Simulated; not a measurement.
# Al4Sr, HSE06: a self-consistent calculation at fixed positions

Program: an electronic-structure code (development build), plane waves with its own PAW datasets. The cell is a crystal's, with a point defect. It was generated, and needn't be a real material.

## Input

Lengths are in Å, energies in eV and positions fractional. Keys for the starting density, mixing and convergence are left out.

```yaml
crystal:
  lattice:
    - [0.0178, 4.458638, 0.011892]
    - [4.507939, 0.0178, 0.053444]
    - [2.196162, 2.223375, -5.573051]
  atoms:
    - { symbol: Al, position: [0.760265, 0.236294, 0.513271] }
    - { symbol: Sr, position: [0.242428, 0.757723, 0.504994] }
    - { symbol: Al, position: [0.389015, 0.422147, 0.204821] }
    - { symbol: Al, position: [0.607673, 0.604793, 0.780178] }
    - { symbol: Al, position: [0.99595, 0.003375, 0.983877] }
kpoints:
  mp_grid: { grid: [3, 3, 2], shift: [0, 0, 0] }
magnetization:
  spin_polarized: false
scf:
  occupations: { method: fermi_dirac }
hamiltonian:
  pseudopotentials: { kind: paw }
  xc: hse06
basis:
  ecutwfc: 420
```

## Result

The hybrid ran on the mesh above. Its free energy and density were then corrected to a 4×4×3 mesh, by adding the change that a PBE run showed between the two meshes.

- Free energy: -5695.5355 eV per cell, -1139.1071 eV per atom (its zero depends on the PAW datasets)
- Valence electrons: 22
- k-points at the start of the run: 10
- Spin: not polarised

Electrons near each atom are the smooth valence density's integral over a sphere (radii in Å: Al 1.40, Sr 1.40). The spheres may overlap, only waves up to 11 Å⁻¹ are summed, and the values aren't ionic charges.

| Atom | Electrons |
|---|---|
| Al 1 | 2.02 |
| Sr 2 | 8.33 |
| Al 3 | 2.10 |
| Al 4 | 2.21 |
| Al 5 | 1.62 |

Long-wave Fourier components of the smooth valence density, as its integral over the cell times exp(-iG·r), in electrons:

| h k l | d, Å | Re | Im |
|---|---|---|---|
| 0 0 1 | 5.604 | -6.84 | 0.65 |
| 0 1 0 | 4.216 | -0.55 | 5.28 |
| 1 0 0 | 4.150 | -0.38 | -5.03 |
| 0 1 1 | 4.148 | -1.18 | -4.86 |
| 1 0 1 | 4.136 | -1.14 | 5.06 |
| 1 1 1 | 3.182 | -3.65 | 0.23 |
| 1 -1 0 | 3.157 | -3.63 | -0.21 |
| 0 1 -1 | 2.910 | 0.46 | -4.12 |
| 1 0 -1 | 2.871 | 0.32 | 3.97 |
| 1 0 2 | 2.856 | 0.64 | -3.91 |
| 0 1 2 | 2.844 | 1.09 | 3.98 |
| 0 0 2 | 2.802 | 4.45 | -0.33 |
| 1 1 0 | 2.792 | 4.90 | -0.03 |
| 1 -1 1 | 2.766 | 4.81 | 0.27 |

This state isn't known to be the ground state.
